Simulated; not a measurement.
# Sn2Ni2Ru2, r2SCAN: a self-consistent calculation at fixed positions

Program: an electronic-structure code (development build), plane waves with its own PAW datasets. The cell is a known structure type with other elements put in, then strained and with its atoms displaced. It was generated, and needn't be a real material.

## Input

Lengths are in Å, energies in eV and positions fractional. Keys for the starting density, mixing and convergence are left out.

```yaml
crystal:
  lattice:
    - [2.071798, 3.590846, -0.026262]
    - [-2.141858, 3.631295, -0.017836]
    - [-0.010651, -0.032183, 5.360895]
  atoms:
    - { symbol: Sn, position: [0.332134, 0.343317, 0.250439] }
    - { symbol: Sn, position: [0.661032, 0.676653, 0.743587] }
    - { symbol: Ni, position: [0.330648, 0.331887, 0.752234] }
    - { symbol: Ni, position: [0.683425, 0.673444, 0.248615] }
    - { symbol: Ru, position: [0.989091, 0.998435, 0.994032] }
    - { symbol: Ru, position: [0.007772, 0.004483, 0.482988] }
kpoints:
  mp_grid: { grid: [5, 5, 4], shift: [0.0, 0.0, 0.0] }
magnetization:
  spin_polarized: false
scf:
  occupations: { method: fermi_dirac }
  lower_state_search: "off"
hamiltonian:
  pseudopotentials: { kind: paw }
  xc: r2scan
basis:
  ecutwfc: 500
```

## Result

- Free energy: -35548.9498 eV per cell, -5924.8250 eV per atom (its zero depends on the PAW datasets)
- Energy extrapolated to zero smearing: -35548.8684 eV per cell
- Valence electrons: 96
- k-points at the start of the run: 51
- Spin: not polarised

Electrons near each atom are the smooth valence density's integral over a sphere (radii in Å: Sn 1.40, Ni 1.38, Ru 1.40). The spheres may overlap, only waves up to 11 Å⁻¹ are summed, and the values aren't ionic charges.

| Atom | Electrons |
|---|---|
| Sn 1 | 12.78 |
| Sn 2 | 12.74 |
| Ni 3 | 18.13 |
| Ni 4 | 18.18 |
| Ru 5 | 15.35 |
| Ru 6 | 15.37 |

Long-wave Fourier components of the smooth valence density, as its integral over the cell times exp(-iG·r), in electrons:

| h k l | d, Å | Re | Im |
|---|---|---|---|
| 0 0 1 | 5.361 | -0.05 | -0.95 |
| 0 1 0 | 3.670 | -1.00 | 0.63 |
| 1 1 0 | 3.610 | -3.72 | 1.44 |
| 1 0 0 | 3.609 | -0.40 | 0.60 |
| 0 1 -1 | 3.032 | -9.83 | 0.22 |
| 0 1 1 | 3.025 | 9.95 | -0.15 |
| 1 1 -1 | 3.011 | 8.30 | 1.75 |
| 1 0 -1 | 3.007 | -10.3 | 2.90 |
| 1 0 1 | 2.980 | 10.4 | -1.23 |
| 1 1 1 | 2.978 | -8.20 | 1.96 |
| 0 0 2 | 2.680 | -23.4 | 2.10 |
| 0 1 -2 | 2.167 | 28.5 | -2.65 |
| 1 1 -2 | 2.165 | 32.1 | -3.06 |
| 0 1 2 | 2.162 | 30.3 | 1.37 |

This state isn't known to be the ground state.
